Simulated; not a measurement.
# Ba2CuBrO2, PBE: a self-consistent calculation at fixed positions

Program: an electronic-structure code (development build), plane waves with its own PAW datasets. The cell is strained, with displaced atoms. It was generated, and needn't be a real material.

## Input

Lengths are in Å, energies in eV and positions fractional. Keys for the starting density, mixing and convergence are left out.

```yaml
crystal:
  lattice:
    - [4.209694, -0.053874, 0.003022]
    - [-2.151503, 3.761384, -0.005688]
    - [-2.113477, 1.260706, 10.213285]
  atoms:
    - { symbol: Ba, position: [0.720064, 0.219626, 0.262172] }
    - { symbol: Ba, position: [0.27131, 0.762219, 0.766034] }
    - { symbol: Cu, position: [0.542292, 0.56884, 0.509368] }
    - { symbol: Br, position: [0.007416, 0.979246, 0.010046] }
    - { symbol: O, position: [0.440478, 0.539945, 0.334023] }
    - { symbol: O, position: [0.526425, 0.354015, 0.678738] }
kpoints:
  mp_grid: { grid: [5, 5, 2], shift: [0.5, 0.5, 0.0] }
magnetization:
  spin_polarized: false
scf:
  occupations: { method: fermi_dirac, width: 0.0556 }
  lower_state_search: "off"
hamiltonian:
  pseudopotentials: { kind: paw }
  xc: pbe
basis:
  ecutwfc: 420
```

## Result

- Free energy: -22449.2188 eV per cell, -3741.5365 eV per atom (its zero depends on the PAW datasets)
- Energy extrapolated to zero smearing: -22449.2188 eV per cell
- Valence electrons: 58
- k-points at the start of the run: 26
- Spin: not polarised

Electrons near each atom are the smooth valence density's integral over a sphere (radii in Å: Ba 1.40, Cu 1.40, Br 1.40, O 0.95). The spheres may overlap, only waves up to 11 Å⁻¹ are summed, and the values aren't ionic charges.

| Atom | Electrons |
|---|---|
| Ba 1 | 7.41 |
| Ba 2 | 7.43 |
| Cu 3 | 19.06 |
| Br 4 | 6.09 |
| O 5 | 5.66 |
| O 6 | 5.65 |

Long-wave Fourier components of the smooth valence density, as its integral over the cell times exp(-iG·r), in electrons:

| h k l | d, Å | Re | Im |
|---|---|---|---|
| 0 0 1 | 10.216 | -17.3 | 0.88 |
| 0 0 2 | 5.108 | 3.06 | 0.14 |
| 0 1 0 | 3.707 | -17.2 | 4.40 |
| 1 -1 -1 | 3.679 | -21.0 | -2.09 |
| 0 1 1 | 3.626 | 17.0 | -4.28 |
| 1 -1 0 | 3.605 | 16.4 | 0.72 |
| 1 0 0 | 3.602 | -22.4 | 2.86 |
| 1 0 -1 | 3.530 | 16.9 | -3.19 |
| 0 0 3 | 3.405 | -2.12 | 0.95 |
| 0 1 -1 | 3.359 | 24.9 | -4.01 |
| 1 -1 -2 | 3.334 | 28.7 | 4.91 |
| 1 0 1 | 3.279 | 27.6 | -5.52 |
| 0 1 2 | 3.186 | -10.5 | 7.99 |
| 1 -1 1 | 3.175 | -8.68 | -3.27 |

This state isn't known to be the ground state.
